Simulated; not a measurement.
# DyCl2, r2SCAN: a self-consistent calculation at fixed positions

Program: an electronic-structure code (development build), plane waves with its own PAW datasets. The cell is a known structure type with other elements put in, at an estimated volume. It was generated, and needn't be a real material.

## Input

Lengths are in Å, energies in eV and positions fractional. Keys for the starting density, mixing and convergence are left out.

```yaml
crystal:
  lattice:
    - [0.0, 3.3974899, 3.3974899]
    - [3.3974899, 0.0, 3.3974899]
    - [3.3974899, 3.3974899, 0.0]
  atoms:
    - { symbol: Dy, position: [0.0, 0.0, 0.0], spin: 4.0 }
    - { symbol: Cl, position: [0.25, 0.25, 0.25] }
    - { symbol: Cl, position: [0.75, 0.75, 0.75] }
kpoints:
  mp_grid: { grid: [5, 5, 5], shift: [0.0, 0.0, 0.0] }
magnetization:
  spin_polarized: true
scf:
  occupations: { method: fermi_dirac, width: 0.019 }
hamiltonian:
  pseudopotentials: { kind: paw }
  xc: r2scan
basis:
  ecutwfc: 500
```

## Result

- Free energy: -12792.7574 eV per cell, -4264.2525 eV per atom (its zero depends on the PAW datasets)
- Energy extrapolated to zero smearing: -12792.7553 eV per cell
- Valence electrons: 34
- k-points at the start of the run: 63 (the crystal's symmetry wasn't imposed)
- Spin: collinear
- Total spin moment of the cell: about 4.1 μB

Electrons near each atom are the smooth valence density's integral over a sphere (radii in Å: Dy 1.40, Cl 1.28). The spheres may overlap, only waves up to 11 Å⁻¹ are summed, and the values aren't ionic charges. The spin moments are the program's own, from other spheres that don't overlap.

| Atom | Electrons | Spin moment, μB |
|---|---|---|
| Dy 1 | 17.85 | 4.07 |
| Cl 2 | 6.29 | -0.01 |
| Cl 3 | 6.29 | -0.01 |

Long-wave Fourier components of the smooth valence density, as the integral over the cell of the density times exp(-iG·r), in electrons:

| h k l | d, Å | Re | Im |
|---|---|---|---|
| 0 0 1 | 3.923 | 14.9 | 0.00 |
| 0 1 0 | 3.923 | 14.9 | 0.00 |
| 1 0 0 | 3.923 | 14.9 | 0.00 |
| 1 1 1 | 3.923 | 14.9 | 0.00 |
| 0 1 1 | 3.397 | 5.50 | 0.00 |
| 1 0 1 | 3.397 | 5.50 | 0.00 |
| 1 1 0 | 3.397 | 5.50 | 0.00 |
| 0 1 -1 | 2.402 | 15.5 | 0.00 |
| 1 0 -1 | 2.402 | 15.5 | 0.00 |
| 1 1 2 | 2.402 | 15.5 | 0.00 |
| 1 2 1 | 2.402 | 15.5 | 0.00 |
| 1 -1 0 | 2.402 | 15.5 | 0.00 |
| 2 1 1 | 2.402 | 15.5 | 0.00 |
| 1 1 -1 | 2.049 | 9.09 | 0.00 |

This state isn't known to be the ground state. An open f shell has many self-consistent states, and a run often ends in a higher one.
